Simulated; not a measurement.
# Na4O8Ga4, PBE: a self-consistent calculation at fixed positions

Program: an electronic-structure code (development build), plane waves with its own PAW datasets. The cell is disordered. It was generated, and needn't be a real material.

## Input

Lengths are in Å, energies in eV and positions fractional. Keys for the starting density, mixing and convergence are left out.

```yaml
crystal:
  lattice:
    - [6.326045, -1.010683, -0.772718]
    - [0.001201, 6.499283, -0.324582]
    - [-0.847521, 0.289777, 5.832882]
  atoms:
    - { symbol: Na, position: [0.506038, 0.604869, 0.318024] }
    - { symbol: Na, position: [0.819726, 0.960792, 0.164387] }
    - { symbol: Na, position: [0.941947, 0.412576, 0.396672] }
    - { symbol: Na, position: [0.317106, 0.329038, 0.843088] }
    - { symbol: O, position: [0.168967, 0.245555, 0.18911] }
    - { symbol: O, position: [0.673396, 0.609065, 0.753699] }
    - { symbol: O, position: [0.942902, 0.202614, 0.881599] }
    - { symbol: O, position: [0.13329, 0.962703, 0.869323] }
    - { symbol: O, position: [0.989563, 0.562246, 0.834005] }
    - { symbol: O, position: [0.949361, 0.748008, 0.599689] }
    - { symbol: O, position: [0.16841, 0.742337, 0.068685] }
    - { symbol: O, position: [0.412199, 0.020478, 0.122527] }
    - { symbol: Ga, position: [0.408925, 0.776152, 0.860969] }
    - { symbol: Ga, position: [0.214267, 0.844519, 0.437509] }
    - { symbol: Ga, position: [0.46791, 0.190296, 0.462357] }
    - { symbol: Ga, position: [0.720053, 0.939237, 0.662563] }
kpoints:
  mp_grid: { grid: [3, 3, 3], shift: [0.0, 0.0, 0.5] }
magnetization:
  spin_polarized: false
scf:
  occupations: { method: fermi_dirac }
  lower_state_search: "off"
hamiltonian:
  pseudopotentials: { kind: paw }
  xc: pbe
basis:
  ecutwfc: 420
```

## Result

- Free energy: -25596.5186 eV per cell, -1599.7824 eV per atom (its zero depends on the PAW datasets)
- Energy extrapolated to zero smearing: -25596.3852 eV per cell
- Valence electrons: 136
- k-points at the start of the run: 14
- Spin: not polarised

Electrons near each atom are the smooth valence density's integral over a sphere (radii in Å: Na 1.40, O 0.95, Ga 1.40). The spheres may overlap, only waves up to 11 Å⁻¹ are summed, and the values aren't ionic charges.

| Atom | Electrons |
|---|---|
| Na 1 | 8.32 |
| Na 2 | 8.30 |
| Na 3 | 8.24 |
| Na 4 | 8.29 |
| O 5 | 5.37 |
| O 6 | 5.38 |
| O 7 | 5.33 |
| O 8 | 5.32 |
| O 9 | 5.26 |
| O 10 | 5.45 |
| O 11 | 5.40 |
| O 12 | 5.44 |
| Ga 13 | 11.96 |
| Ga 14 | 11.97 |
| Ga 15 | 11.96 |
| Ga 16 | 11.97 |

Long-wave Fourier components of the smooth valence density, as the integral over the cell of the density times exp(-iG·r), in electrons:

| h k l | d, Å | Re | Im |
|---|---|---|---|
| 0 1 0 | 6.428 | 17.3 | 16.6 |
| 1 0 0 | 6.143 | -3.25 | -13.3 |
| 0 0 1 | 5.682 | -4.14 | 9.30 |
| 1 0 -1 | 4.879 | 13.9 | -11.0 |
| 1 -1 0 | 4.833 | -3.58 | 0.46 |
| 0 1 -1 | 4.350 | 11.8 | 1.41 |
| 0 1 1 | 4.170 | -8.38 | 0.06 |
| 1 1 0 | 4.131 | -4.57 | -0.97 |
| 1 -1 -1 | 4.061 | 10.3 | 12.7 |
| 1 1 -1 | 3.732 | 7.22 | -3.41 |
| 1 0 1 | 3.703 | -2.42 | -9.00 |
| 1 -1 1 | 3.392 | 0.60 | 19.8 |
| 0 2 0 | 3.214 | -10.2 | 9.93 |
| 2 0 0 | 3.071 | 4.14 | 13.1 |

This state isn't known to be the ground state.
